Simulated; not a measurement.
# Se6Li2, r2SCAN0: a self-consistent calculation at fixed positions

Program: an electronic-structure code (development build), plane waves with its own PAW datasets. The cell is a known structure type with other elements put in, then strained and with its atoms displaced. It was generated, and needn't be a real material.

## Input

Lengths are in Å, energies in eV and positions fractional. Keys for the starting density, mixing and convergence are left out.

```yaml
crystal:
  lattice:
    - [5.445744, 0.004441, 0.003162]
    - [0.003077, 3.769691, -0.00073]
    - [-1.231865, -0.002831, 9.408891]
  atoms:
    - { symbol: Se, position: [0.767617, 0.304301, 0.555268] }
    - { symbol: Se, position: [0.220959, 0.719234, 0.440028] }
    - { symbol: Li, position: [0.263756, 0.229769, 0.651555] }
    - { symbol: Li, position: [0.715615, 0.694131, 0.340059] }
    - { symbol: Se, position: [0.426797, 0.222626, 0.185112] }
    - { symbol: Se, position: [0.572257, 0.741387, 0.813453] }
    - { symbol: Se, position: [0.900465, 0.265732, 0.183315] }
    - { symbol: Se, position: [0.135692, 0.758082, 0.819418] }
kpoints:
  mp_grid: { grid: [2, 3, 1], shift: [0, 0, 0] }
magnetization:
  spin_polarized: false
scf:
  occupations: { method: fermi_dirac }
hamiltonian:
  pseudopotentials: { kind: paw }
  xc: r2scan0
basis:
  ecutwfc: 500
```

## Result

The hybrid ran on the mesh above. Its free energy and density were then corrected to a 4×5×2 mesh, by adding the change that an r2SCAN run showed between the two meshes.

- Free energy: -33272.9542 eV per cell, -4159.1193 eV per atom (its zero depends on the PAW datasets)
- Valence electrons: 102
- k-points at the start of the run: 4
- Spin: not polarised

Electrons near each atom are the smooth valence density's integral over a sphere (radii in Å: Se 1.40, Li 1.40). The spheres may overlap, only waves up to 11 Å⁻¹ are summed, and the values aren't ionic charges.

| Atom | Electrons |
|---|---|
| Se 1 | 14.68 |
| Se 2 | 14.67 |
| Li 3 | 2.75 |
| Li 4 | 2.82 |
| Se 5 | 14.70 |
| Se 6 | 14.75 |
| Se 7 | 14.72 |
| Se 8 | 14.83 |

Long-wave Fourier components of the smooth valence density, as its integral over the cell times exp(-iG·r), in electrons:

| h k l | d, Å | Re | Im |
|---|---|---|---|
| 0 0 1 | 9.410 | -7.01 | -0.59 |
| 1 0 0 | 5.400 | -1.18 | -2.34 |
| 1 0 -1 | 4.969 | -4.53 | 0.81 |
| 0 0 2 | 4.705 | -17.6 | 0.61 |
| 1 0 1 | 4.442 | -4.67 | -3.35 |
| 1 0 -2 | 3.799 | -10.7 | 2.18 |
| 0 1 0 | 3.770 | -6.12 | 0.55 |
| 0 1 -1 | 3.500 | 37.9 | 0.50 |
| 0 1 1 | 3.499 | -25.2 | -0.52 |
| 1 0 2 | 3.340 | 21.9 | 0.70 |
| 0 0 3 | 3.136 | -48.4 | 0.10 |
| 1 1 0 | 3.093 | 20.3 | -5.87 |
| 1 -1 0 | 3.089 | -24.9 | -3.46 |
| 1 1 -1 | 3.006 | -19.9 | -4.20 |

This state isn't known to be the ground state.
